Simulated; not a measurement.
# K2As2Sn2, a composed functional: a self-consistent calculation at fixed positions

Program: an electronic-structure code (development build), plane waves with its own PAW datasets. The cell is strained, with displaced atoms. It was generated, and needn't be a real material.

## Input

Lengths are in Å, energies in eV and positions fractional. Keys for the starting density, mixing and convergence are left out.

```yaml
crystal:
  lattice:
    - [4.122023, -0.080025, -0.05517]
    - [-2.130316, 3.65908, 0.054787]
    - [-0.172709, 0.09833, 13.487767]
  atoms:
    - { symbol: K, position: [0.386208, 0.593792, 0.99292] }
    - { symbol: K, position: [0.643418, 0.326215, 0.494782] }
    - { symbol: As, position: [0.319081, 0.653634, 0.689324] }
    - { symbol: As, position: [0.672882, 0.284519, 0.17093] }
    - { symbol: Sn, position: [0.997314, 0.991128, 0.294912] }
    - { symbol: Sn, position: [0.9623, 0.934013, 0.791284] }
kpoints:
  mp_grid: { grid: [5, 5, 2], shift: [0.0, 0.0, 0.0] }
magnetization:
  spin_polarized: false
scf:
  occupations: { method: fermi_dirac }
  lower_state_search: "off"
hamiltonian:
  pseudopotentials: { kind: paw }
  xc:
    exchange: { pbe: { weight: 1.0, kappa: 1.092, mu: 0.1949 } }
    correlation: pbe
basis:
  ecutwfc: 420
```

## Result

- Free energy: -24775.1216 eV per cell, -4129.1869 eV per atom (its zero depends on the PAW datasets)
- Energy extrapolated to zero smearing: -24775.1105 eV per cell
- Valence electrons: 76
- k-points at the start of the run: 26
- Spin: not polarised

Electrons near each atom are the smooth valence density's integral over a sphere (radii in Å: K 1.40, As 1.40, Sn 1.40). The spheres may overlap, only waves up to 11 Å⁻¹ are summed, and the values aren't ionic charges.

| Atom | Electrons |
|---|---|
| K 1 | 7.85 |
| K 2 | 7.83 |
| As 3 | 14.00 |
| As 4 | 13.87 |
| Sn 5 | 12.10 |
| Sn 6 | 12.20 |

Long-wave Fourier components of the smooth valence density, as the integral over the cell of the density times exp(-iG·r), in electrons:

| h k l | d, Å | Re | Im |
|---|---|---|---|
| 0 0 1 | 13.483 | 1.25 | 0.91 |
| 0 0 2 | 6.742 | -23.3 | -7.18 |
| 0 0 3 | 4.494 | -0.61 | -4.37 |
| 1 -1 0 | 3.640 | 3.57 | 0.72 |
| 0 1 0 | 3.617 | 1.67 | 0.70 |
| 1 -1 -1 | 3.541 | 16.2 | 1.14 |
| 1 0 0 | 3.522 | 0.54 | 2.74 |
| 0 1 1 | 3.506 | -22.6 | -4.03 |
| 1 -1 1 | 3.488 | -12.7 | 5.71 |
| 0 1 -1 | 3.481 | 20.0 | 5.04 |
| 1 0 -1 | 3.420 | -17.8 | 0.76 |
| 1 0 1 | 3.395 | 14.4 | 0.69 |
| 0 0 4 | 3.371 | 15.1 | 6.65 |
| 1 -1 -2 | 3.243 | -8.62 | -20.5 |

This state isn't known to be the ground state.
